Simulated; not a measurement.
# Rh, a composed functional: a self-consistent calculation at fixed positions

Program: an electronic-structure code (development build), plane waves with its own PAW datasets. The cell is a known structure type with other elements put in, at an estimated volume. It was generated, and needn't be a real material.

## Input

Lengths are in Å, energies in eV and positions fractional. Keys for the starting density, mixing and convergence are left out.

```yaml
crystal:
  lattice:
    - [0.0, 1.879614, 1.879614]
    - [1.879614, 0.0, 1.879614]
    - [1.879614, 1.879614, 0.0]
  atoms:
    - { symbol: Rh, position: [0.0, 0.0, 0.0] }
kpoints:
  mp_grid: { grid: [8, 8, 8], shift: [0.0, 0.0, 0.0] }
magnetization:
  spin_polarized: false
scf:
  occupations: { method: fermi_dirac }
  lower_state_search: "off"
hamiltonian:
  pseudopotentials: { kind: paw }
  xc: { exchange: r2scan, correlation: pbesol }
basis:
  ecutwfc: 500
```

## Result

- Free energy: -6423.2158 eV per cell, -6423.2158 eV per atom (its zero depends on the PAW datasets)
- Energy extrapolated to zero smearing: -6423.1910 eV per cell
- Valence electrons: 17
- k-points at the start of the run: 29
- Spin: not polarised

Electrons near each atom are the smooth valence density's integral over a sphere (radii in Å: Rh 1.40). The spheres may overlap, only waves up to 11 Å⁻¹ are summed, and the values aren't ionic charges.

| Atom | Electrons |
|---|---|
| Rh 1 | 16.56 |

Long-wave Fourier components of the smooth valence density, as its integral over the cell times exp(-iG·r), in electrons:

| h k l | d, Å | Re | Im |
|---|---|---|---|
| 0 1 0 | 2.170 | 7.50 | 0.00 |
| 1 0 0 | 2.170 | 7.50 | 0.00 |
| 1 1 1 | 2.170 | 7.50 | 0.00 |
| 0 0 1 | 2.170 | 7.50 | 0.00 |
| 1 1 0 | 1.880 | 6.03 | 0.00 |
| 0 1 1 | 1.880 | 6.03 | 0.00 |
| 1 0 1 | 1.880 | 6.03 | 0.00 |
| 1 -1 0 | 1.329 | 2.69 | 0.00 |
| 0 1 -1 | 1.329 | 2.69 | 0.00 |
| 1 0 -1 | 1.329 | 2.69 | 0.00 |
| 1 1 2 | 1.329 | 2.69 | 0.00 |
| 1 2 1 | 1.329 | 2.69 | 0.00 |
| 2 1 1 | 1.329 | 2.69 | 0.00 |
| 0 2 1 | 1.133 | 1.48 | 0.00 |

This state isn't known to be the ground state.
